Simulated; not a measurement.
# Se2Lu2, PBE: a self-consistent calculation at fixed positions

Program: an electronic-structure code (development build), plane waves with its own PAW datasets. The cell is strained, with displaced atoms. It was generated, and needn't be a real material.

## Input

Lengths are in Å, energies in eV and positions fractional. Keys for the starting density, mixing and convergence are left out.

```yaml
crystal:
  lattice:
    - [-2.76321, 5.473658, 2.757268]
    - [2.768951, 0.019028, 2.724953]
    - [2.747918, 2.709153, 0.040061]
  atoms:
    - { symbol: Se, position: [0.257732, 0.754198, 0.515121] }
    - { symbol: Se, position: [0.764215, 0.235616, 0.519724] }
    - { symbol: Lu, position: [0.008659, 0.984071, 0.007296] }
    - { symbol: Lu, position: [0.500273, 0.490767, 0.992622] }
kpoints:
  mp_grid: { grid: [3, 6, 6], shift: [0.5, 0.5, 0.0] }
magnetization:
  spin_polarized: false
scf:
  occupations: { method: fermi_dirac }
  lower_state_search: "off"
hamiltonian:
  pseudopotentials: { kind: paw }
  xc: pbe
basis:
  ecutwfc: 420
```

## Result

- Free energy: -40408.7433 eV per cell, -10102.1858 eV per atom (its zero depends on the PAW datasets)
- Energy extrapolated to zero smearing: -40408.7117 eV per cell
- Valence electrons: 82
- k-points at the start of the run: 54
- Spin: not polarised

Electrons near each atom are the smooth valence density's integral over a sphere (radii in Å: Se 1.40, Lu 1.40). The spheres may overlap, only waves up to 11 Å⁻¹ are summed, and the values aren't ionic charges.

| Atom | Electrons |
|---|---|
| Se 1 | 15.44 |
| Se 2 | 15.39 |
| Lu 3 | 23.12 |
| Lu 4 | 23.09 |

Long-wave Fourier components of the smooth valence density, as its integral over the cell times exp(-iG·r), in electrons:

| h k l | d, Å | Re | Im |
|---|---|---|---|
| 1 0 0 | 6.342 | 0.56 | -1.24 |
| 0 1 1 | 3.324 | -0.94 | -0.83 |
| 0 1 0 | 3.268 | 1.30 | 0.80 |
| 1 0 1 | 3.255 | -0.86 | -2.49 |
| 1 1 1 | 3.175 | 13.1 | 5.16 |
| 2 0 0 | 3.171 | 13.0 | 1.14 |
| 1 -1 0 | 3.145 | 12.8 | -1.51 |
| 0 0 1 | 3.113 | 12.9 | 2.47 |
| 1 -1 -1 | 2.757 | 53.0 | -3.34 |
| 2 0 1 | 2.718 | 51.8 | -6.75 |
| 1 1 0 | 2.712 | 52.5 | 0.90 |
| 2 1 1 | 2.519 | 0.12 | -2.40 |
| 2 -1 0 | 2.514 | -2.19 | -1.92 |
| 1 0 -1 | 2.487 | -0.09 | 0.60 |

This state isn't known to be the ground state.
